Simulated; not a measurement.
# NH, PBE: a self-consistent calculation at fixed positions

Program: an electronic-structure code (development build), plane waves with its own PAW datasets. The system is an isolated atom, molecule or cluster in a periodic box.

## Input

Lengths are in Å, energies in eV and positions fractional. Keys for the starting density, mixing and convergence are left out.

```yaml
crystal:
  lattice:
    - [9.925237, 0.0, 0.0]
    - [0.0, 9.018745, 0.0]
    - [0.0, 0.0, 9.637535]
  atoms:
    - { symbol: "N", position: [0.546424176, 0.517590615, 0.486408015], spin: 2.0 }
    - { symbol: H, position: [0.453575824, 0.482409385, 0.513591985] }
kpoints:
  mp_grid: { grid: [1, 1, 1], shift: [0.0, 0.0, 0.0] }
magnetization:
  spin_polarized: true
scf:
  occupations: { method: gaussian, width: 0.0339 }
hamiltonian:
  pseudopotentials: { kind: paw }
  xc: pbe
basis:
  ecutwfc: 420
```

## Result

- Free energy: -396.1424 eV per cell, -198.0712 eV per atom (its zero depends on the PAW datasets)
- Energy extrapolated to zero smearing: -396.1424 eV per cell
- Valence electrons: 6
- k-points at the start of the run: 1
- Spin: collinear
- Total spin moment of the cell: about 2.0 μB

Electrons near each atom are the smooth valence density's integral over a sphere (radii in Å: N 1.02, H 0.66). The spheres may overlap, only waves up to 11 Å⁻¹ are summed, and the values aren't ionic charges. The spin moments are the program's own, from other spheres that don't overlap.

| Atom | Electrons | Spin moment, μB |
|---|---|---|
| N 1 | 4.51 | 0.48 |
| H 2 | 0.99 | -0.01 |

Long-wave Fourier components of the smooth valence density, as its integral over the cell times exp(-iG·r), in electrons:

| h k l | d, Å | Re | Im |
|---|---|---|---|
| 1 0 0 | 9.925 | -5.48 | 1.26 |
| 0 0 1 | 9.637 | -5.70 | -0.37 |
| 0 1 0 | 9.019 | -5.65 | 0.48 |
| 1 0 1 | 6.914 | 5.36 | -0.86 |
| 1 0 -1 | 6.914 | 5.06 | -1.53 |
| 1 1 0 | 6.675 | 4.97 | -1.61 |
| 1 -1 0 | 6.675 | 5.35 | -0.75 |
| 0 1 1 | 6.585 | 5.43 | -0.10 |
| 0 1 -1 | 6.585 | 5.32 | -0.81 |
| 1 1 1 | 5.487 | -4.93 | 1.23 |
| 1 1 -1 | 5.487 | -4.55 | 1.83 |
| 1 -1 1 | 5.487 | -5.19 | 0.38 |
| 1 -1 -1 | 5.487 | -5.01 | 1.04 |
| 2 0 0 | 4.963 | 4.15 | -2.07 |

This state isn't known to be the ground state.
